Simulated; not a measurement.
# Eu2Ca2Ge6, PBE: a self-consistent calculation at fixed positions

Program: an electronic-structure code (development build), plane waves with its own PAW datasets. The cell is a known structure type with other elements put in, at an estimated volume. It was generated, and needn't be a real material.

## Input

Lengths are in Å, energies in eV and positions fractional. Keys for the starting density, mixing and convergence are left out.

```yaml
crystal:
  lattice:
    - [0.0, 4.64661843, 0.0]
    - [9.29323687, 0.0, 0.0]
    - [2.32330871, 2.32330871, -5.23789498]
  atoms:
    - { symbol: Eu, position: [0.0, 0.0, 0.0] }
    - { symbol: Eu, position: [0.0, 0.5, 0.0] }
    - { symbol: Ca, position: [0.64751, 0.323755, 0.70498] }
    - { symbol: Ca, position: [0.64751, 0.823755, 0.70498] }
    - { symbol: Ge, position: [0.4045, 0.20225, 0.191] }
    - { symbol: Ge, position: [0.4045, 0.70225, 0.191] }
    - { symbol: Ge, position: [0.75688, 0.12844, 0.48624] }
    - { symbol: Ge, position: [0.75688, 0.62844, 0.48624] }
    - { symbol: Ge, position: [0.25688, 0.37844, 0.48624] }
    - { symbol: Ge, position: [0.25688, 0.87844, 0.48624] }
kpoints:
  mp_grid: { grid: [4, 2, 4], shift: [0.0, 0.0, 0.0] }
magnetization:
  spin_polarized: true
scf:
  occupations: { method: fermi_dirac, width: 0.0442 }
hamiltonian:
  pseudopotentials: { kind: paw }
  xc: pbe
basis:
  ecutwfc: 420
```

## Result

- Free energy: -46935.7386 eV per cell, -4693.5739 eV per atom (its zero depends on the PAW datasets)
- Energy extrapolated to zero smearing: -46935.6971 eV per cell
- Valence electrons: 138
- k-points at the start of the run: 20 (the crystal's symmetry wasn't imposed)
- Spin: collinear
- Total spin moment of the cell: about 14.5 μB

Electrons near each atom are the smooth valence density's integral over a sphere (radii in Å: Eu 1.40, Ca 1.40, Ge 1.40). The spheres may overlap, only waves up to 11 Å⁻¹ are summed, and the values aren't ionic charges. The spin moments are the program's own, from other spheres that don't overlap.

| Atom | Electrons | Spin moment, μB |
|---|---|---|
| Eu 1 | 14.72 | 6.86 |
| Eu 2 | 14.72 | 6.86 |
| Ca 3 | 9.07 | 0.03 |
| Ca 4 | 9.07 | 0.03 |
| Ge 5 | 12.85 | 0.03 |
| Ge 6 | 12.85 | 0.03 |
| Ge 7 | 12.92 | -0.01 |
| Ge 8 | 12.92 | -0.01 |
| Ge 9 | 12.92 | -0.01 |
| Ge 10 | 12.92 | -0.01 |

Long-wave Fourier components of the smooth valence density, as its integral over the cell times exp(-iG·r), in electrons:

| h k l | d, Å | Re | Im |
|---|---|---|---|
| 0 0 1 | 5.238 | -16.9 | -11.6 |
| 0 2 0 | 4.247 | -2.74 | -1.15 |
| 1 0 0 | 4.247 | -2.74 | -1.15 |
| 0 2 1 | 4.247 | -2.74 | 1.15 |
| 1 0 1 | 4.247 | -2.74 | 1.15 |
| 1 -2 0 | 3.286 | 12.6 | 0.00 |
| 1 2 1 | 3.286 | 12.6 | 0.00 |
| 0 2 -1 | 2.792 | 32.1 | -14.4 |
| 1 0 -1 | 2.792 | 32.1 | -14.4 |
| 0 2 2 | 2.792 | 32.1 | 14.4 |
| 1 0 2 | 2.792 | 32.1 | 14.4 |
| 1 2 0 | 2.783 | 58.6 | 3.89 |
| 1 -2 1 | 2.783 | 58.6 | -3.89 |
| 1 -2 -1 | 2.783 | 58.6 | 3.89 |

This state isn't known to be the ground state.
